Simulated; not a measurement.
# Au2Sb2Cr, PBE: a self-consistent calculation at fixed positions

Program: an electronic-structure code (development build), plane waves with its own PAW datasets. The cell is a known structure type with other elements put in, at an estimated volume. It was generated, and needn't be a real material.

## Input

Lengths are in Å, energies in eV and positions fractional. Keys for the starting density, mixing and convergence are left out.

```yaml
crystal:
  lattice:
    - [0.0, 4.369813, 0.0]
    - [4.369813, 0.0, 0.0]
    - [2.184906, 2.184906, -5.191705]
  atoms:
    - { symbol: Au, position: [0.75, 0.25, 0.5] }
    - { symbol: Au, position: [0.25, 0.75, 0.5] }
    - { symbol: Sb, position: [0.39, 0.39, 0.22] }
    - { symbol: Sb, position: [0.61, 0.61, 0.78] }
    - { symbol: Cr, position: [0.0, 0.0, 0.0] }
kpoints:
  mp_grid: { grid: [5, 5, 4], shift: [0.0, 0.0, 0.5] }
magnetization:
  spin_polarized: false
scf:
  occupations: { method: fermi_dirac }
  lower_state_search: "off"
hamiltonian:
  pseudopotentials: { kind: paw }
  xc: pbe
basis:
  ecutwfc: 420
```

## Result

- Free energy: -42638.1236 eV per cell, -8527.6247 eV per atom (its zero depends on the PAW datasets)
- Energy extrapolated to zero smearing: -42637.9571 eV per cell
- Valence electrons: 82
- k-points at the start of the run: 30
- Spin: not polarised

Electrons near each atom are the smooth valence density's integral over a sphere (radii in Å: Au 1.40, Sb 1.40, Cr 1.40). The spheres may overlap, only waves up to 11 Å⁻¹ are summed, and the values aren't ionic charges.

| Atom | Electrons |
|---|---|
| Au 1 | 18.09 |
| Au 2 | 18.09 |
| Sb 3 | 13.63 |
| Sb 4 | 13.63 |
| Cr 5 | 12.78 |

Long-wave Fourier components of the smooth valence density, as its integral over the cell times exp(-iG·r), in electrons:

| h k l | d, Å | Re | Im |
|---|---|---|---|
| 0 0 1 | 5.192 | -15.3 | 0.00 |
| 0 1 1 | 4.028 | -5.75 | 0.00 |
| 1 0 1 | 4.028 | -5.75 | 0.00 |
| 0 1 0 | 4.028 | -5.75 | 0.00 |
| 1 0 0 | 4.028 | -5.75 | 0.00 |
| 1 1 1 | 3.090 | 3.62 | 0.00 |
| 1 -1 0 | 3.090 | 3.62 | 0.00 |
| 0 1 2 | 2.713 | 16.5 | 0.00 |
| 1 0 2 | 2.713 | 16.5 | 0.00 |
| 0 1 -1 | 2.713 | 16.5 | 0.00 |
| 1 0 -1 | 2.713 | 16.5 | 0.00 |
| 1 1 0 | 2.655 | 32.3 | 0.00 |
| 1 1 2 | 2.655 | 32.3 | 0.00 |
| 1 -1 1 | 2.655 | 32.3 | 0.00 |

This state isn't known to be the ground state.
